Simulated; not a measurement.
# Ru3Zr3Si2, a composed functional: a self-consistent calculation at fixed positions

Program: an electronic-structure code (development build), plane waves with its own PAW datasets. The cell is a crystal's, with a point defect. It was generated, and needn't be a real material.

## Input

Lengths are in Å, energies in eV and positions fractional. Keys for the starting density, mixing and convergence are left out.

```yaml
crystal:
  lattice:
    - [3.239027, 5.613732, -0.019579]
    - [-3.627934, 5.838268, 0.012048]
    - [-0.017374, -0.002388, 3.666143]
  atoms:
    - { symbol: Ru, position: [0.22641, 0.765925, 0.987648] }
    - { symbol: Ru, position: [0.791414, 0.957095, 0.052939] }
    - { symbol: Ru, position: [0.019453, 0.239813, 0.046951] }
    - { symbol: Zr, position: [0.554598, 0.430305, 0.541737] }
    - { symbol: Zr, position: [0.390015, 0.981579, 0.485727] }
    - { symbol: Zr, position: [0.971428, 0.561507, 0.537824] }
    - { symbol: Si, position: [0.025122, 0.981666, 0.494636] }
    - { symbol: Si, position: [0.388605, 0.29914, 0.97047] }
kpoints:
  mp_grid: { grid: [3, 3, 5], shift: [0.5, 0.0, 0.5] }
magnetization:
  spin_polarized: false
scf:
  occupations: { method: fermi_dirac }
  lower_state_search: "off"
hamiltonian:
  pseudopotentials: { kind: paw }
  xc: { exchange: { rpbe: 0.44, slater: 0.56 }, correlation: pbe }
basis:
  ecutwfc: 420
```

## Result

- Free energy: -30897.8795 eV per cell, -3862.2349 eV per atom (its zero depends on the PAW datasets)
- Energy extrapolated to zero smearing: -30897.7603 eV per cell
- Valence electrons: 92
- k-points at the start of the run: 23
- Spin: not polarised

Electrons near each atom are the smooth valence density's integral over a sphere (radii in Å: Ru 1.40, Zr 1.40, Si 1.40). The spheres may overlap, only waves up to 11 Å⁻¹ are summed, and the values aren't ionic charges.

| Atom | Electrons |
|---|---|
| Ru 1 | 15.45 |
| Ru 2 | 15.28 |
| Ru 3 | 15.27 |
| Zr 4 | 10.14 |
| Zr 5 | 10.19 |
| Zr 6 | 9.94 |
| Si 7 | 4.38 |
| Si 8 | 3.75 |

Long-wave Fourier components of the smooth valence density, as its integral over the cell times exp(-iG·r), in electrons:

| h k l | d, Å | Re | Im |
|---|---|---|---|
| 0 1 0 | 6.060 | 9.61 | 1.86 |
| 1 1 0 | 5.717 | 8.12 | -0.88 |
| 1 0 0 | 5.714 | 12.9 | -5.49 |
| 0 0 1 | 3.666 | 11.5 | -2.95 |
| 1 2 0 | 3.429 | -14.4 | 8.64 |
| 1 -1 0 | 3.428 | -6.81 | 3.84 |
| 2 1 0 | 3.240 | -19.7 | -10.5 |
| 0 1 1 | 3.147 | 11.6 | -5.54 |
| 0 1 -1 | 3.127 | 16.2 | 8.08 |
| 1 0 -1 | 3.098 | 13.0 | 2.09 |
| 1 1 -1 | 3.088 | 12.5 | 2.56 |
| 1 1 1 | 3.083 | 10.9 | 5.41 |
| 1 0 1 | 3.073 | 18.2 | -4.94 |
| 0 2 0 | 3.030 | 3.21 | 8.52 |

This state isn't known to be the ground state.
